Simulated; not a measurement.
# N2U2Br2, a composed functional: a self-consistent calculation at fixed positions

Program: an electronic-structure code (development build), plane waves with its own PAW datasets. The cell matches entry 1537497 of the Crystallography Open Database, at 1.043 times its volume per atom.

## Input

Lengths are in Å, energies in eV and positions fractional. Keys for the starting density, mixing and convergence are left out.

```yaml
crystal:
  lattice:
    - [3.99971, 0.0, 0.0]
    - [0.0, 3.99971, 0.0]
    - [0.0, 0.0, 8.062296]
  atoms:
    - { symbol: "N", position: [0.0, 0.0, 0.0] }
    - { symbol: "N", position: [0.5, 0.5, 0.0] }
    - { symbol: U, position: [0.0, 0.5, 0.144] }
    - { symbol: U, position: [0.5, 0.0, 0.856] }
    - { symbol: Br, position: [0.0, 0.5, 0.65] }
    - { symbol: Br, position: [0.5, 0.0, 0.35] }
kpoints:
  mp_grid: { grid: [3, 3, 1], shift: [0, 0, 0] }
magnetization:
  spin_polarized: false
scf:
  occupations: { method: gaussian, width: 0.0565 }
hamiltonian:
  pseudopotentials: { kind: paw }
  xc:
    exchange: hjs_pbesol
    correlation: pbesol
    exx: { coeff: 0.325, omega: 0.159 }
basis:
  ecutwfc: 420
```

## Result

The hybrid ran on the mesh above. Its free energy and density were then corrected to a 5×5×3 mesh, by adding the change that a PBEsol run showed between the two meshes.

- Free energy: -34214.6862 eV per cell, -5702.4477 eV per atom (its zero depends on the PAW datasets)
- Valence electrons: 52
- Spin: not polarised

Electrons near each atom are the smooth valence density's integral over a sphere (radii in Å: N 1.02, U 1.40, Br 1.40). The spheres may overlap, only waves up to 11 Å⁻¹ are summed, and the values aren't ionic charges.

| Atom | Electrons |
|---|---|
| N 1 | 5.02 |
| N 2 | 5.02 |
| U 3 | 10.87 |
| U 4 | 10.87 |
| Br 5 | 6.10 |
| Br 6 | 6.10 |

Long-wave Fourier components of the smooth valence density, as the integral over the cell of the density times exp(-iG·r), in electrons:

| h k l | d, Å | Re | Im |
|---|---|---|---|
| 0 0 1 | 8.062 | 17.2 | 0.00 |
| 0 0 2 | 4.031 | 2.22 | 0.00 |
| 0 1 1 | 3.583 | 0.00 | 4.69 |
| 0 1 -1 | 3.583 | 0.00 | -4.69 |
| 1 0 1 | 3.583 | 0.00 | -4.79 |
| 1 0 -1 | 3.583 | 0.00 | 4.79 |
| 0 1 2 | 2.839 | 0.00 | 14.6 |
| 0 1 -2 | 2.839 | 0.00 | -14.6 |
| 1 0 2 | 2.839 | 0.00 | -14.5 |
| 1 0 -2 | 2.839 | 0.00 | 14.5 |
| 1 1 0 | 2.828 | -8.20 | 0.00 |
| 1 -1 0 | 2.828 | -8.20 | 0.00 |
| 0 0 3 | 2.687 | 2.41 | 0.00 |
| 1 1 1 | 2.669 | 3.49 | 0.00 |

This state isn't known to be the ground state.
